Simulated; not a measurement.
# CoRb2Se2O6, a composed functional: a self-consistent calculation at fixed positions

Program: an electronic-structure code (development build), plane waves with its own PAW datasets. The cell is a known structure type with other elements put in, at an estimated volume. It was generated, and needn't be a real material.

## Input

Lengths are in Å, energies in eV and positions fractional. Keys for the starting density, mixing and convergence are left out.

```yaml
crystal:
  lattice:
    - [5.64471727, 0.0, 0.0]
    - [-2.82235864, 4.88847255, 0.0]
    - [-2.82235864, 1.62949085, 6.43579103]
  atoms:
    - { symbol: Co, position: [0.0, 0.0, 0.0], spin: 3.0 }
    - { symbol: Rb, position: [0.8038, 0.1962, 0.4113] }
    - { symbol: Rb, position: [0.1962, 0.8038, 0.5887] }
    - { symbol: Se, position: [0.62695, 0.37305, 0.88075] }
    - { symbol: Se, position: [0.37305, 0.62695, 0.11925] }
    - { symbol: O, position: [0.74441, 0.25559, 0.77203] }
    - { symbol: O, position: [0.74441, 0.71679, 0.77203] }
    - { symbol: O, position: [0.28321, 0.25559, 0.77203] }
    - { symbol: O, position: [0.25559, 0.74441, 0.22797] }
    - { symbol: O, position: [0.71679, 0.74441, 0.22797] }
    - { symbol: O, position: [0.25559, 0.28321, 0.22797] }
kpoints:
  mp_grid: { grid: [4, 4, 3], shift: [0.5, 0.5, 0.0] }
magnetization:
  spin_polarized: true
scf:
  occupations: { method: methfessel_paxton, width: 0.0423 }
hamiltonian:
  pseudopotentials: { kind: paw }
  xc:
    exchange: { pbe: { weight: 1.0, kappa: 1.186, mu: 0.1527 } }
    correlation: { pbe: 1.0 }
basis:
  ecutwfc: 420
```

## Result

- Free energy: -25806.8218 eV per cell, -2346.0747 eV per atom (its zero depends on the PAW datasets)
- Energy extrapolated to zero smearing: -25806.8218 eV per cell
- Valence electrons: 103
- k-points at the start of the run: 16
- Spin: collinear
- Total spin moment of the cell: about 3.0 μB

Electrons near each atom are the smooth valence density's integral over a sphere (radii in Å: Co 1.39, Rb 1.40, Se 1.40, O 0.95). The spheres may overlap, only waves up to 11 Å⁻¹ are summed, and the values aren't ionic charges. The spin moments are the program's own, from other spheres that don't overlap.

| Atom | Electrons | Spin moment, μB |
|---|---|---|
| Co 1 | 15.83 | 2.58 |
| Rb 2 | 7.49 | 0.00 |
| Rb 3 | 7.49 | 0.00 |
| Se 4 | 17.35 | 0.00 |
| Se 5 | 17.35 | 0.00 |
| O 6 | 5.78 | 0.04 |
| O 7 | 5.77 | 0.05 |
| O 8 | 5.77 | 0.05 |
| O 9 | 5.78 | 0.04 |
| O 10 | 5.77 | 0.05 |
| O 11 | 5.77 | 0.05 |

Long-wave Fourier components of the smooth valence density, as its integral over the cell times exp(-iG·r), in electrons:

| h k l | d, Å | Re | Im |
|---|---|---|---|
| 0 0 1 | 6.436 | 28.8 | 0.00 |
| 1 0 0 | 4.739 | -2.54 | 0.00 |
| 0 1 0 | 4.739 | -2.54 | 0.00 |
| 1 -1 -1 | 4.739 | -2.55 | 0.00 |
| 1 0 -1 | 4.361 | 14.6 | 0.00 |
| 0 1 1 | 4.361 | 14.6 | 0.00 |
| 1 -1 0 | 4.361 | 14.5 | 0.00 |
| 1 0 1 | 3.435 | -17.7 | 0.00 |
| 0 1 -1 | 3.435 | -17.7 | 0.00 |
| 1 -1 -2 | 3.435 | -17.6 | 0.00 |
| 0 0 2 | 3.218 | -8.34 | 0.00 |
| 0 1 2 | 3.030 | 39.7 | 0.00 |
| 1 0 -2 | 3.030 | 39.7 | 0.00 |
| 1 -1 1 | 3.030 | 39.6 | 0.00 |

This state isn't known to be the ground state.
